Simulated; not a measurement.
# NaO3Fe2, r2SCAN: a self-consistent calculation at fixed positions

Program: an electronic-structure code (development build), plane waves with its own PAW datasets. The cell is strained, with displaced atoms. It was generated, and needn't be a real material.

## Input

Lengths are in Å, energies in eV and positions fractional. Keys for the starting density, mixing and convergence are left out.

```yaml
crystal:
  lattice:
    - [3.09909, -0.080569, 0.037879]
    - [-1.61932, 2.668903, -0.00838]
    - [0.096693, 0.031125, 7.476783]
  atoms:
    - { symbol: Na, position: [0.992847, 0.991982, 0.503124] }
    - { symbol: O, position: [0.327912, 0.655979, 0.66422] }
    - { symbol: O, position: [0.68282, 0.341943, 0.334314] }
    - { symbol: O, position: [0.054014, 0.037673, 0.992733] }
    - { symbol: Fe, position: [0.296676, 0.651034, 0.171982] }
    - { symbol: Fe, position: [0.672291, 0.328629, 0.831741] }
kpoints:
  mp_grid: { grid: [7, 7, 3], shift: [0.5, 0.0, 0.5] }
magnetization:
  spin_polarized: true
scf:
  occupations: { method: fermi_dirac }
hamiltonian:
  pseudopotentials: { kind: paw }
  xc: r2scan
basis:
  ecutwfc: 500
```

## Result

- Free energy: -12166.7890 eV per cell, -2027.7982 eV per atom (its zero depends on the PAW datasets)
- Energy extrapolated to zero smearing: -12166.7554 eV per cell
- Valence electrons: 59
- k-points at the start of the run: 74
- Spin: collinear
- Total spin moment of the cell: about 9.0 μB

Electrons near each atom are the smooth valence density's integral over a sphere (radii in Å: Na 1.40, O 0.95, Fe 1.40). The spheres may overlap, only waves up to 11 Å⁻¹ are summed, and the values aren't ionic charges. The spin moments are the program's own, from other spheres that don't overlap.

| Atom | Electrons | Spin moment, μB |
|---|---|---|
| Na 1 | 9.05 | 0.01 |
| O 2 | 5.69 | 0.38 |
| O 3 | 5.69 | 0.37 |
| O 4 | 5.74 | 0.33 |
| Fe 5 | 15.33 | 3.61 |
| Fe 6 | 15.39 | 3.67 |

Long-wave Fourier components of the smooth valence density, as its integral over the cell times exp(-iG·r), in electrons:

| h k l | d, Å | Re | Im |
|---|---|---|---|
| 0 0 1 | 7.475 | 5.66 | 0.24 |
| 0 0 2 | 3.737 | -6.01 | 0.42 |
| 1 -1 0 | 2.730 | -6.09 | -0.71 |
| 0 1 0 | 2.626 | -5.25 | -1.38 |
| 1 0 0 | 2.607 | -1.31 | -1.72 |
| 1 -1 1 | 2.579 | 2.68 | 0.26 |
| 1 -1 -1 | 2.550 | -14.5 | -1.97 |
| 0 0 3 | 2.492 | -14.5 | 1.71 |
| 0 1 1 | 2.485 | 4.02 | -0.46 |
| 1 0 1 | 2.482 | -14.4 | -3.23 |
| 0 1 -1 | 2.470 | -14.5 | -3.02 |
| 1 0 -1 | 2.442 | 5.61 | -0.30 |
| 1 -1 2 | 2.223 | 34.6 | -0.32 |
| 1 -1 -2 | 2.186 | -1.22 | -0.71 |

This state isn't known to be the ground state.
